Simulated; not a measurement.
# Ti2S4, a composed functional: a self-consistent calculation at fixed positions

Program: an electronic-structure code (development build), plane waves with its own PAW datasets. The cell is a known structure type with other elements put in, at an estimated volume. It was generated, and needn't be a real material.

## Input

Lengths are in Å, energies in eV and positions fractional. Keys for the starting density, mixing and convergence are left out.

```yaml
crystal:
  lattice:
    - [0.0, 4.700975, 0.0]
    - [4.700975, 0.0, 0.0]
    - [2.350487, 2.350487, -5.9082]
  atoms:
    - { symbol: Ti, position: [0.0, 0.0, 0.0], spin: 1.0 }
    - { symbol: Ti, position: [0.75, 0.25, 0.5], spin: 1.0 }
    - { symbol: S, position: [0.2066, 0.2066, 0.5868] }
    - { symbol: S, position: [0.9566, 0.4566, 0.0868] }
    - { symbol: S, position: [0.5434, 0.0434, 0.9132] }
    - { symbol: S, position: [0.7934, 0.7934, 0.4132] }
kpoints:
  mp_grid: { grid: [4, 4, 3], shift: [0.0, 0.0, 0.5] }
magnetization:
  spin_polarized: true
scf:
  occupations: { method: gaussian, width: 0.0188 }
hamiltonian:
  pseudopotentials: { kind: paw }
  xc: { exchange: { rpw86: 0.64, pbe: 0.36 }, correlation: vwn5 }
basis:
  ecutwfc: 420
```

## Result

- Free energy: -8792.5931 eV per cell, -1465.4322 eV per atom (its zero depends on the PAW datasets)
- Energy extrapolated to zero smearing: -8792.5931 eV per cell
- Valence electrons: 48
- k-points at the start of the run: 17
- Spin: collinear, with every site's spin moment under 0.01 μB

Electrons near each atom are the smooth valence density's integral over a sphere (radii in Å: Ti 1.40, S 1.32). The spheres may overlap, only waves up to 11 Å⁻¹ are summed, and the values aren't ionic charges.

| Atom | Electrons |
|---|---|
| Ti 1 | 11.01 |
| Ti 2 | 11.01 |
| S 3 | 5.45 |
| S 4 | 5.45 |
| S 5 | 5.45 |
| S 6 | 5.45 |

Long-wave Fourier components of the smooth valence density, as its integral over the cell times exp(-iG·r), in electrons:

| h k l | d, Å | Re | Im |
|---|---|---|---|
| 0 1 0 | 4.368 | 11.2 | -11.2 |
| 0 1 1 | 4.368 | 11.2 | 11.2 |
| 1 0 0 | 4.368 | 11.2 | 11.2 |
| 1 0 1 | 4.368 | 11.2 | -11.2 |
| 0 1 2 | 3.019 | 3.25 | -3.25 |
| 0 1 -1 | 3.019 | 3.25 | 3.25 |
| 1 0 2 | 3.019 | 3.25 | 3.25 |
| 1 0 -1 | 3.019 | 3.25 | -3.25 |
| 0 0 2 | 2.954 | 19.0 | 0.00 |
| 1 1 0 | 2.897 | 5.49 | 0.00 |
| 1 1 2 | 2.897 | 5.49 | 0.00 |
| 1 -1 1 | 2.897 | 5.49 | 0.00 |
| 1 -1 -1 | 2.897 | 5.49 | 0.00 |
| 0 2 1 | 2.350 | 17.9 | 0.00 |

This state isn't known to be the ground state.
